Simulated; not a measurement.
# YGe2Rh2, a composed functional: a self-consistent calculation at fixed positions

Program: an electronic-structure code (development build), plane waves with its own PAW datasets. The cell is strained, with displaced atoms. It was generated, and needn't be a real material.

## Input

Lengths are in Å, energies in eV and positions fractional. Keys for the starting density, mixing and convergence are left out.

```yaml
crystal:
  lattice:
    - [0.155728, 4.145585, 0.067183]
    - [4.056502, 0.155728, -0.020387]
    - [2.131474, 2.067091, -4.729861]
  atoms:
    - { symbol: "Y", position: [0.00187, 0.067823, 0.057339] }
    - { symbol: Ge, position: [0.392223, 0.389308, 0.258533] }
    - { symbol: Ge, position: [0.704403, 0.713571, 0.721143] }
    - { symbol: Rh, position: [0.740855, 0.252445, 0.514184] }
    - { symbol: Rh, position: [0.226996, 0.665281, 0.588428] }
kpoints:
  mp_grid: { grid: [5, 5, 4], shift: [0.5, 0.5, 0.0] }
magnetization:
  spin_polarized: false
scf:
  occupations: { method: fermi_dirac }
  lower_state_search: "off"
hamiltonian:
  pseudopotentials: { kind: paw }
  xc: { exchange: r2scan, correlation: pbe }
basis:
  ecutwfc: 500
```

## Result

- Free energy: -25294.3357 eV per cell, -5058.8671 eV per atom (its zero depends on the PAW datasets)
- Energy extrapolated to zero smearing: -25294.2959 eV per cell
- Valence electrons: 73
- k-points at the start of the run: 51
- Spin: not polarised

Electrons near each atom are the smooth valence density's integral over a sphere (radii in Å: Y 1.40, Ge 1.40, Rh 1.40). The spheres may overlap, only waves up to 11 Å⁻¹ are summed, and the values aren't ionic charges.

| Atom | Electrons |
|---|---|
| Y 1 | 8.96 |
| Ge 2 | 13.55 |
| Ge 3 | 14.64 |
| Rh 4 | 17.07 |
| Rh 5 | 16.99 |

Long-wave Fourier components of the smooth valence density, as its integral over the cell times exp(-iG·r), in electrons:

| h k l | d, Å | Re | Im |
|---|---|---|---|
| 0 0 1 | 4.751 | -21.3 | 5.71 |
| 1 0 0 | 3.840 | -3.80 | 3.63 |
| 1 0 1 | 3.744 | -5.26 | 0.51 |
| 0 1 1 | 3.740 | -10.9 | -0.38 |
| 0 1 0 | 3.708 | -11.4 | -0.92 |
| 1 1 1 | 3.009 | -2.27 | -14.6 |
| 1 -1 0 | 2.788 | 3.42 | 5.40 |
| 1 1 0 | 2.561 | 14.4 | 8.79 |
| 1 0 -1 | 2.557 | 13.9 | -6.30 |
| 1 1 2 | 2.524 | 22.0 | -10.4 |
| 0 1 2 | 2.509 | 17.0 | -7.47 |
| 0 1 -1 | 2.480 | 25.7 | -1.39 |
| 1 0 2 | 2.474 | 9.13 | -1.09 |
| 1 -1 -1 | 2.439 | 18.8 | 5.68 |

This state isn't known to be the ground state.
